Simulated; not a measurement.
# Pb2Pd4Pr4, PBE: a self-consistent calculation at fixed positions

Program: an electronic-structure code (development build), plane waves with its own PAW datasets. The cell matches entry 1532872 of the Crystallography Open Database, at 1.042 times its volume per atom.

## Input

Lengths are in Å, energies in eV and positions fractional. Keys for the starting density, mixing and convergence are left out.

```yaml
crystal:
  lattice:
    - [7.987659, 0.0, 0.0]
    - [0.0, 7.987659, 0.0]
    - [0.0, 0.0, 3.889845]
  atoms:
    - { symbol: Pb, position: [0.0, 0.0, 0.0] }
    - { symbol: Pb, position: [0.5, 0.5, 0.0] }
    - { symbol: Pd, position: [0.377, 0.877, 0.0] }
    - { symbol: Pd, position: [0.123, 0.377, 0.0] }
    - { symbol: Pd, position: [0.623, 0.123, 0.0] }
    - { symbol: Pd, position: [0.877, 0.623, 0.0] }
    - { symbol: Pr, position: [0.1763, 0.6763, 0.5] }
    - { symbol: Pr, position: [0.3237, 0.1763, 0.5] }
    - { symbol: Pr, position: [0.8237, 0.3237, 0.5] }
    - { symbol: Pr, position: [0.6763, 0.8237, 0.5] }
kpoints:
  mp_grid: { grid: [3, 3, 5], shift: [0.0, 0.0, 0.0] }
magnetization:
  spin_polarized: false
scf:
  occupations: { method: fermi_dirac }
  lower_state_search: "off"
hamiltonian:
  pseudopotentials: { kind: paw }
  xc: pbe
basis:
  ecutwfc: 420
```

## Result

- Free energy: -79448.0733 eV per cell, -7944.8073 eV per atom (its zero depends on the PAW datasets)
- Energy extrapolated to zero smearing: -79447.1763 eV per cell
- Valence electrons: 152
- k-points at the start of the run: 9
- Spin: not polarised

Electrons near each atom are the smooth valence density's integral over a sphere (radii in Å: Pb 1.40, Pd 1.40, Pr 1.40). The spheres may overlap, only waves up to 11 Å⁻¹ are summed, and the values aren't ionic charges.

| Atom | Electrons |
|---|---|
| Pb 1 | 12.06 |
| Pb 2 | 12.06 |
| Pd 3 | 17.30 |
| Pd 4 | 17.30 |
| Pd 5 | 17.30 |
| Pd 6 | 17.30 |
| Pr 7 | 10.41 |
| Pr 8 | 10.41 |
| Pr 9 | 10.41 |
| Pr 10 | 10.41 |

Long-wave Fourier components of the smooth valence density, as its integral over the cell times exp(-iG·r), in electrons:

| h k l | d, Å | Re | Im |
|---|---|---|---|
| 1 1 0 | 5.648 | -17.4 | 0.00 |
| 1 -1 0 | 5.648 | -17.4 | 0.00 |
| 0 2 0 | 3.994 | 1.95 | 0.00 |
| 2 0 0 | 3.994 | 1.95 | 0.00 |
| 0 0 1 | 3.890 | 43.9 | 0.00 |
| 1 2 0 | 3.572 | 16.9 | 0.00 |
| 1 -2 0 | 3.572 | -16.9 | 0.00 |
| 2 1 0 | 3.572 | -16.9 | 0.00 |
| 2 -1 0 | 3.572 | 16.9 | 0.00 |
| 1 1 1 | 3.204 | -4.26 | 0.00 |
| 1 1 -1 | 3.204 | -4.26 | 0.00 |
| 1 -1 1 | 3.204 | -4.26 | 0.00 |
| 1 -1 -1 | 3.204 | -4.26 | 0.00 |
| 2 2 0 | 2.824 | 21.5 | 0.00 |

This state isn't known to be the ground state.
